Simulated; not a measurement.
# Dy2Cs2Cd2Se6, PBE: a self-consistent calculation at fixed positions

Program: an electronic-structure code (development build), plane waves with its own PAW datasets. The cell is a slab in vacuum. It was generated, and needn't be a real material.

## Input

Lengths are in Å, energies in eV and positions fractional. Keys for the starting density, mixing and convergence are left out.

```yaml
crystal:
  lattice:
    - [8.278691, 0.0, 0.0]
    - [-0.096807, 11.389665, 0.0]
    - [0.0, 0.0, 15.486641]
  atoms:
    - { symbol: Dy, position: [0.115685, 0.002904, 0.208922] }
    - { symbol: Dy, position: [0.107399, 0.501097, 0.22286] }
    - { symbol: Cs, position: [0.57584, 0.745252, 0.159527] }
    - { symbol: Cs, position: [0.490353, 0.242367, 0.050691] }
    - { symbol: Cd, position: [0.142212, 0.746201, 0.069201] }
    - { symbol: Cd, position: [0.941429, 0.248895, 0.103351] }
    - { symbol: Se, position: [0.281706, 0.951709, 0.073779] }
    - { symbol: Se, position: [0.806865, 0.445269, 0.132535] }
    - { symbol: Se, position: [0.811832, 0.043445, 0.144721] }
    - { symbol: Se, position: [0.296468, 0.54131, 0.068629] }
    - { symbol: Se, position: [0.980365, 0.725035, 0.243104] }
    - { symbol: Se, position: [0.229278, 0.25129, 0.205935] }
kpoints:
  mp_grid: { grid: [2, 2, 1], shift: [0.5, 0.5, 0.0] }
magnetization:
  spin_polarized: false
scf:
  occupations: { method: fermi_dirac }
  lower_state_search: "off"
hamiltonian:
  pseudopotentials: { kind: paw }
  xc: pbe
basis:
  ecutwfc: 420
```

## Result

- Free energy: -81878.6245 eV per cell, -6823.2187 eV per atom (its zero depends on the PAW datasets)
- Energy extrapolated to zero smearing: -81877.7459 eV per cell
- Valence electrons: 194
- k-points at the start of the run: 2
- Spin: not polarised

Electrons near each atom are the smooth valence density's integral over a sphere (radii in Å: Dy 1.40, Cs 1.40, Cd 1.40, Se 1.40). The spheres may overlap, only waves up to 11 Å⁻¹ are summed, and the values aren't ionic charges.

| Atom | Electrons |
|---|---|
| Dy 1 | 17.87 |
| Dy 2 | 17.78 |
| Cs 3 | 6.68 |
| Cs 4 | 6.70 |
| Cd 5 | 18.62 |
| Cd 6 | 18.68 |
| Se 7 | 15.05 |
| Se 8 | 14.93 |
| Se 9 | 14.95 |
| Se 10 | 14.92 |
| Se 11 | 14.92 |
| Se 12 | 14.96 |

Long-wave Fourier components of the smooth valence density, as the integral over the cell of the density times exp(-iG·r), in electrons:

| h k l | d, Å | Re | Im |
|---|---|---|---|
| 0 0 1 | 15.487 | 108 | -137 |
| 0 1 0 | 11.390 | -2.63 | -1.22 |
| 0 1 1 | 9.175 | -2.43 | -1.28 |
| 0 1 -1 | 9.175 | 3.05 | -4.71 |
| 1 0 0 | 8.278 | 63.9 | -42.8 |
| 0 0 2 | 7.743 | -27.3 | -121 |
| 1 0 1 | 7.301 | -4.14 | -80.1 |
| 1 0 -1 | 7.301 | 46.9 | 32.8 |
| 1 -1 0 | 6.724 | -18.2 | -3.07 |
| 1 1 0 | 6.670 | 15.5 | 1.88 |
| 0 1 2 | 6.404 | -9.75 | 0.62 |
| 0 1 -2 | 6.404 | 11.3 | 6.01 |
| 1 -1 1 | 6.168 | -23.5 | 5.43 |
| 1 -1 -1 | 6.168 | -21.1 | -0.41 |

This state isn't known to be the ground state. Spin polarisation was switched off, and a magnetic state may lie much lower.
